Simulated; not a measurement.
# Ge2HoRu2, PBE +U: a self-consistent calculation at fixed positions

Program: an electronic-structure code (development build), plane waves with its own PAW datasets. The cell is a known structure type with other elements put in, at an estimated volume. It was generated, and needn't be a real material.

## Input

Lengths are in Å, energies in eV and positions fractional. Keys for the starting density, mixing and convergence are left out.

```yaml
crystal:
  lattice:
    - [0.0, 4.23363212, 0.0]
    - [4.23363212, 0.0, 0.0]
    - [2.11681555, 2.11681555, -5.03205975]
  atoms:
    - { symbol: Ge, position: [0.3765, 0.3765, 0.247] }
    - { symbol: Ge, position: [0.6235, 0.6235, 0.753] }
    - { symbol: Ho, position: [0.0, 0.0, 0.0], spin: 4.0 }
    - { symbol: Ru, position: [0.75, 0.25, 0.5], spin: 2.0 }
    - { symbol: Ru, position: [0.25, 0.75, 0.5], spin: 2.0 }
kpoints:
  mp_grid: { grid: [5, 5, 4], shift: [0.5, 0.5, 0.5] }
magnetization:
  spin_polarized: true
scf:
  occupations: { method: fermi_dirac }
hamiltonian:
  pseudopotentials: { kind: paw }
  xc: pbe
  hubbard:
    projectors: all-electron-ortho-atomic
    sites: [{ species: Ho, l: f, u_eff: 5.35 }]
basis:
  ecutwfc: 420
```

## Result

- Free energy: -31669.0378 eV per cell, -6333.8076 eV per atom (its zero depends on the PAW datasets)
- Energy extrapolated to zero smearing: -31668.9863 eV per cell
- Valence electrons: 81
- k-points at the start of the run: 50 (the crystal's symmetry wasn't imposed)
- Spin: collinear
- Total spin moment of the cell: about 4.1 μB

Electrons near each atom are the smooth valence density's integral over a sphere (radii in Å: Ge 1.40, Ho 1.40, Ru 1.40). The spheres may overlap, only waves up to 11 Å⁻¹ are summed, and the values aren't ionic charges. The spin moments are the program's own, from other spheres that don't overlap.

| Atom | Electrons | Spin moment, μB |
|---|---|---|
| Ge 1 | 13.47 | 0.00 |
| Ge 2 | 13.47 | 0.00 |
| Ho 3 | 18.68 | 4.04 |
| Ru 4 | 15.32 | -0.01 |
| Ru 5 | 15.32 | -0.01 |

Eigenvalues of the Hubbard occupation matrices (spin up; spin down):

- Ho 3 4f: 1.00 1.00 1.00 1.00 1.00 1.00 1.00; 0.01 0.01 0.01 0.01 1.00 1.00 1.00

Long-wave Fourier components of the smooth valence density, as its integral over the cell times exp(-iG·r), in electrons:

| h k l | d, Å | Re | Im |
|---|---|---|---|
| 0 0 1 | 5.032 | -8.80 | 0.00 |
| 0 1 0 | 3.902 | -0.12 | 0.00 |
| 1 0 0 | 3.902 | -0.12 | 0.00 |
| 0 1 1 | 3.902 | -0.12 | 0.00 |
| 1 0 1 | 3.902 | -0.12 | 0.00 |
| 1 -1 0 | 2.994 | 13.3 | 0.00 |
| 1 1 1 | 2.994 | 13.3 | 0.00 |
| 0 1 -1 | 2.629 | 24.3 | 0.00 |
| 1 0 -1 | 2.629 | 24.3 | 0.00 |
| 0 1 2 | 2.629 | 24.3 | 0.00 |
| 1 0 2 | 2.629 | 24.3 | 0.00 |
| 1 1 0 | 2.573 | 28.6 | 0.00 |
| 1 -1 1 | 2.573 | 28.6 | 0.00 |
| 1 -1 -1 | 2.573 | 28.6 | 0.00 |

This state isn't known to be the ground state. An open f shell has many self-consistent states, and a run often ends in a higher one.
